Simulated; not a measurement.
# PrSi2Ag2, PBE: a self-consistent calculation at fixed positions

Program: an electronic-structure code (development build), plane waves with its own PAW datasets. The cell is a crystal's, with a point defect. It was generated, and needn't be a real material.

## Input

Lengths are in Å, energies in eV and positions fractional. Keys for the starting density, mixing and convergence are left out.

```yaml
crystal:
  lattice:
    - [-0.042899, 4.148168, 0.008899]
    - [4.129046, -0.042899, 0.011329]
    - [2.028789, 2.041413, -5.374457]
  atoms:
    - { symbol: Pr, position: [0.999297, 0.994841, 0.004793] }
    - { symbol: Si, position: [0.746076, 0.261056, 0.500927] }
    - { symbol: Ag, position: [0.264323, 0.743479, 0.492349] }
    - { symbol: Ag, position: [0.379837, 0.370851, 0.242104] }
    - { symbol: Si, position: [0.626936, 0.623094, 0.755246] }
kpoints:
  mp_grid: { grid: [5, 5, 4], shift: [0.5, 0.0, 0.0] }
magnetization:
  spin_polarized: true
scf:
  occupations: { method: fermi_dirac }
hamiltonian:
  pseudopotentials: { kind: paw }
  xc: pbe
basis:
  ecutwfc: 420
```

## Result

- Free energy: -23387.9342 eV per cell, -4677.5868 eV per atom (its zero depends on the PAW datasets)
- Energy extrapolated to zero smearing: -23387.8222 eV per cell
- Valence electrons: 59
- k-points at the start of the run: 51
- Spin: collinear
- Total spin moment of the cell: about 2.3 μB

Electrons near each atom are the smooth valence density's integral over a sphere (radii in Å: Pr 1.40, Si 1.40, Ag 1.40). The spheres may overlap, only waves up to 11 Å⁻¹ are summed, and the values aren't ionic charges. The spin moments are the program's own, from other spheres that don't overlap.

| Atom | Electrons | Spin moment, μB |
|---|---|---|
| Pr 1 | 10.44 | 2.16 |
| Si 2 | 3.45 | -0.01 |
| Ag 3 | 18.46 | 0.00 |
| Ag 4 | 18.52 | 0.00 |
| Si 5 | 3.51 | -0.01 |

Long-wave Fourier components of the smooth valence density, as its integral over the cell times exp(-iG·r), in electrons:

| h k l | d, Å | Re | Im |
|---|---|---|---|
| 0 0 1 | 5.385 | -8.61 | -14.9 |
| 1 0 0 | 3.876 | -5.83 | -21.5 |
| 1 0 1 | 3.865 | -3.78 | 21.5 |
| 0 1 0 | 3.862 | -4.62 | 3.74 |
| 0 1 1 | 3.848 | -3.48 | -4.50 |
| 1 -1 0 | 2.957 | 5.51 | 0.64 |
| 1 1 1 | 2.896 | 5.23 | 0.63 |
| 1 0 -1 | 2.720 | 14.6 | 2.62 |
| 0 1 -1 | 2.716 | 13.3 | -18.4 |
| 1 0 2 | 2.708 | 13.0 | -2.94 |
| 0 1 2 | 2.701 | 10.7 | 19.2 |
| 0 0 2 | 2.692 | 4.68 | -0.26 |
| 1 -1 1 | 2.593 | 16.1 | -11.7 |
| 1 -1 -1 | 2.591 | 17.2 | 8.55 |

This state isn't known to be the ground state. An open f shell has many self-consistent states, and a run often ends in a higher one.
